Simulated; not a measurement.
# Tl4S4, a composed functional: a self-consistent calculation at fixed positions

Program: an electronic-structure code (development build), plane waves with its own PAW datasets. The cell is strained, with displaced atoms. It was generated, and needn't be a real material.

## Input

Lengths are in Å, energies in eV and positions fractional. Keys for the starting density, mixing and convergence are left out.

```yaml
crystal:
  lattice:
    - [-4.156039, 4.125789, 3.332486]
    - [4.094023, -4.086868, 3.216914]
    - [3.907662, 3.838491, -3.287922]
  atoms:
    - { symbol: Tl, position: [0.761723, 0.257491, 0.496744] }
    - { symbol: Tl, position: [0.249008, 0.752782, 0.501047] }
    - { symbol: Tl, position: [0.259358, 0.242769, 0.031106] }
    - { symbol: Tl, position: [0.7648, 0.768148, 0.012525] }
    - { symbol: S, position: [0.671612, 0.167933, 0.872459] }
    - { symbol: S, position: [0.162309, 0.287805, 0.500802] }
    - { symbol: S, position: [0.30738, 0.791448, 0.137342] }
    - { symbol: S, position: [0.811814, 0.662635, 0.506947] }
kpoints:
  mp_grid: { grid: [4, 4, 4], shift: [0.5, 0.0, 0.5] }
magnetization:
  spin_polarized: false
scf:
  occupations: { method: fermi_dirac }
  lower_state_search: "off"
hamiltonian:
  pseudopotentials: { kind: paw }
  xc: { exchange: b88, correlation: pbe }
basis:
  ecutwfc: 420
```

## Result

- Free energy: -49571.0014 eV per cell, -6196.3752 eV per atom (its zero depends on the PAW datasets)
- Energy extrapolated to zero smearing: -49570.9986 eV per cell
- Valence electrons: 76
- k-points at the start of the run: 32
- Spin: not polarised

Electrons near each atom are the smooth valence density's integral over a sphere (radii in Å: Tl 1.40, S 1.32). The spheres may overlap, only waves up to 11 Å⁻¹ are summed, and the values aren't ionic charges.

| Atom | Electrons |
|---|---|
| Tl 1 | 11.29 |
| Tl 2 | 11.29 |
| Tl 3 | 11.16 |
| Tl 4 | 11.17 |
| S 5 | 5.17 |
| S 6 | 5.16 |
| S 7 | 5.19 |
| S 8 | 5.20 |

Long-wave Fourier components of the smooth valence density, as its integral over the cell times exp(-iG·r), in electrons:

| h k l | d, Å | Re | Im |
|---|---|---|---|
| 1 -1 0 | 5.819 | -3.37 | -0.71 |
| 0 0 1 | 5.469 | -3.21 | -2.92 |
| 1 0 -1 | 5.109 | 0.08 | 0.09 |
| 1 0 0 | 5.082 | 1.50 | 0.04 |
| 0 1 -1 | 5.029 | 3.04 | 0.30 |
| 0 1 0 | 5.021 | 1.28 | -0.17 |
| 1 -1 -1 | 3.994 | 24.8 | 1.92 |
| 1 -1 1 | 3.976 | 25.1 | -2.11 |
| 1 1 -1 | 3.274 | -18.0 | 3.61 |
| 2 -1 -1 | 3.225 | -6.54 | -0.28 |
| 2 -1 0 | 3.214 | 6.80 | 0.16 |
| 1 -2 0 | 3.167 | -5.41 | 1.63 |
| 1 -2 1 | 3.165 | 10.8 | -2.40 |
| 1 0 -2 | 3.090 | 10.3 | 1.30 |

This state isn't known to be the ground state.
